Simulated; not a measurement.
# Dy2O8Nb2, a composed functional: a self-consistent calculation at fixed positions

Program: an electronic-structure code (development build), plane waves with its own PAW datasets. The cell is a known structure type with other elements put in, then strained and with its atoms displaced. It was generated, and needn't be a real material.

## Input

Lengths are in Å, energies in eV and positions fractional. Keys for the starting density, mixing and convergence are left out.

```yaml
crystal:
  lattice:
    - [-0.340086, -0.043379, 5.096924]
    - [5.430587, 0.114587, 0.022091]
    - [2.663896, 5.568063, 2.519833]
  symmetry: { detect: false, time_reversal: true }
  atoms:
    - { symbol: Dy, position: [0.615266, 0.39805, 0.244586], spin: 5.0 }
    - { symbol: Dy, position: [0.393237, 0.640372, 0.740268], spin: 5.0 }
    - { symbol: O, position: [0.979219, 0.217589, 0.085577] }
    - { symbol: O, position: [0.42835, 0.747052, 0.057781] }
    - { symbol: O, position: [0.999249, 0.776134, 0.923226] }
    - { symbol: O, position: [0.564902, 0.268958, 0.945895] }
    - { symbol: O, position: [0.265742, 0.913226, 0.431505] }
    - { symbol: O, position: [0.777942, 0.656024, 0.410208] }
    - { symbol: O, position: [0.743723, 0.072622, 0.567305] }
    - { symbol: O, position: [0.213433, 0.363372, 0.565542] }
    - { symbol: Nb, position: [0.132977, 0.88636, 0.223715], spin: 1.0 }
    - { symbol: Nb, position: [0.84178, 0.118877, 0.781151], spin: 1.0 }
kpoints:
  mp_grid: { grid: [4, 4, 3], shift: [0.0, 0.5, 0.0] }
magnetization:
  spin_polarized: true
scf:
  occupations: { method: gaussian, width: 0.0477 }
  lower_state_search: standard
hamiltonian:
  pseudopotentials: { kind: paw }
  xc:
    exchange: { pbe: { weight: 1.0, kappa: 0.731, mu: 0.1303 } }
    correlation: { lda: 1.0 }
basis:
  ecutwfc: 420
```

## Result

- Free energy: -34770.8699 eV per cell, -2897.5725 eV per atom (its zero depends on the PAW datasets)
- Energy extrapolated to zero smearing: -34770.8696 eV per cell
- Valence electrons: 114
- k-points at the start of the run: 24
- Spin: collinear
- Total spin moment of the cell: about 10.0 μB

Electrons near each atom are the smooth valence density's integral over a sphere (radii in Å: Dy 1.40, O 0.95, Nb 1.40). The spheres may overlap, only waves up to 11 Å⁻¹ are summed, and the values aren't ionic charges. The spin moments are the program's own, from other spheres that don't overlap.

| Atom | Electrons | Spin moment, μB |
|---|---|---|
| Dy 1 | 17.79 | 4.85 |
| Dy 2 | 17.74 | 4.84 |
| O 3 | 5.72 | 0.03 |
| O 4 | 5.79 | 0.02 |
| O 5 | 5.71 | 0.03 |
| O 6 | 5.78 | 0.02 |
| O 7 | 5.81 | 0.01 |
| O 8 | 5.82 | 0.01 |
| O 9 | 5.83 | 0.01 |
| O 10 | 5.73 | 0.02 |
| Nb 11 | 12.37 | 0.00 |
| Nb 12 | 12.19 | 0.00 |

Long-wave Fourier components of the smooth valence density, as its integral over the cell times exp(-iG·r), in electrons:

| h k l | d, Å | Re | Im |
|---|---|---|---|
| 0 0 1 | 5.528 | 3.46 | -1.28 |
| 0 1 1 | 4.946 | -3.75 | 0.79 |
| 0 1 0 | 4.786 | -4.62 | 3.46 |
| 1 0 0 | 4.655 | -10.4 | 2.12 |
| 1 0 1 | 4.604 | 6.40 | 0.39 |
| 1 -1 0 | 3.833 | 0.88 | 1.00 |
| 1 1 1 | 3.602 | -1.49 | -0.26 |
| 1 -1 -1 | 3.211 | 35.7 | 1.30 |
| 0 1 2 | 3.108 | 3.95 | -1.11 |
| 1 -1 1 | 3.092 | -40.7 | -6.07 |
| 1 1 2 | 3.042 | -39.4 | 0.81 |
| 1 0 -1 | 3.007 | -4.42 | 2.98 |
| 1 1 0 | 2.994 | 40.0 | -2.47 |
| 0 1 -1 | 2.990 | 4.78 | -3.06 |

This state isn't known to be the ground state. An open f shell has many self-consistent states, and a run often ends in a higher one.
